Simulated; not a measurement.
# CsO, a composed functional: a self-consistent calculation at fixed positions

Program: an electronic-structure code (development build), plane waves with its own PAW datasets. The cell is a known structure type with other elements put in, at an estimated volume. It was generated, and needn't be a real material.

## Input

Lengths are in Å, energies in eV and positions fractional. Keys for the starting density, mixing and convergence are left out.

```yaml
crystal:
  lattice:
    - [3.760216, 0.0, 0.0]
    - [0.0, 3.760216, 0.0]
    - [0.0, 0.0, 3.760216]
  atoms:
    - { symbol: Cs, position: [0.0, 0.0, 0.0] }
    - { symbol: O, position: [0.5, 0.5, 0.5] }
kpoints:
  mp_grid: { grid: [5, 5, 5], shift: [0.5, 0.5, 0.5] }
magnetization:
  spin_polarized: false
scf:
  occupations: { method: fermi_dirac }
  lower_state_search: "off"
hamiltonian:
  pseudopotentials: { kind: paw }
  xc: { exchange: rpbe, correlation: lda }
basis:
  ecutwfc: 420
```

## Result

- Free energy: -6319.3643 eV per cell, -3159.6821 eV per atom (its zero depends on the PAW datasets)
- Energy extrapolated to zero smearing: -6319.2625 eV per cell
- Valence electrons: 15
- k-points at the start of the run: 10
- Spin: not polarised

Electrons near each atom are the smooth valence density's integral over a sphere (radii in Å: Cs 1.40, O 0.95). The spheres may overlap, only waves up to 11 Å⁻¹ are summed, and the values aren't ionic charges.

| Atom | Electrons |
|---|---|
| Cs 1 | 6.74 |
| O 2 | 5.37 |

Long-wave Fourier components of the smooth valence density, as its integral over the cell times exp(-iG·r), in electrons:

| h k l | d, Å | Re | Im |
|---|---|---|---|
| 0 0 1 | 3.760 | -0.75 | 0.00 |
| 0 1 0 | 3.760 | -0.75 | 0.00 |
| 1 0 0 | 3.760 | -0.75 | 0.00 |
| 0 1 1 | 2.659 | 6.34 | 0.00 |
| 0 1 -1 | 2.659 | 6.34 | 0.00 |
| 1 0 1 | 2.659 | 6.34 | 0.00 |
| 1 0 -1 | 2.659 | 6.34 | 0.00 |
| 1 1 0 | 2.659 | 6.34 | 0.00 |
| 1 -1 0 | 2.659 | 6.34 | 0.00 |
| 1 1 1 | 2.171 | -2.19 | 0.00 |
| 1 1 -1 | 2.171 | -2.19 | 0.00 |
| 1 -1 1 | 2.171 | -2.19 | 0.00 |
| 1 -1 -1 | 2.171 | -2.19 | 0.00 |
| 0 0 2 | 1.880 | 2.99 | 0.00 |

This state isn't known to be the ground state.
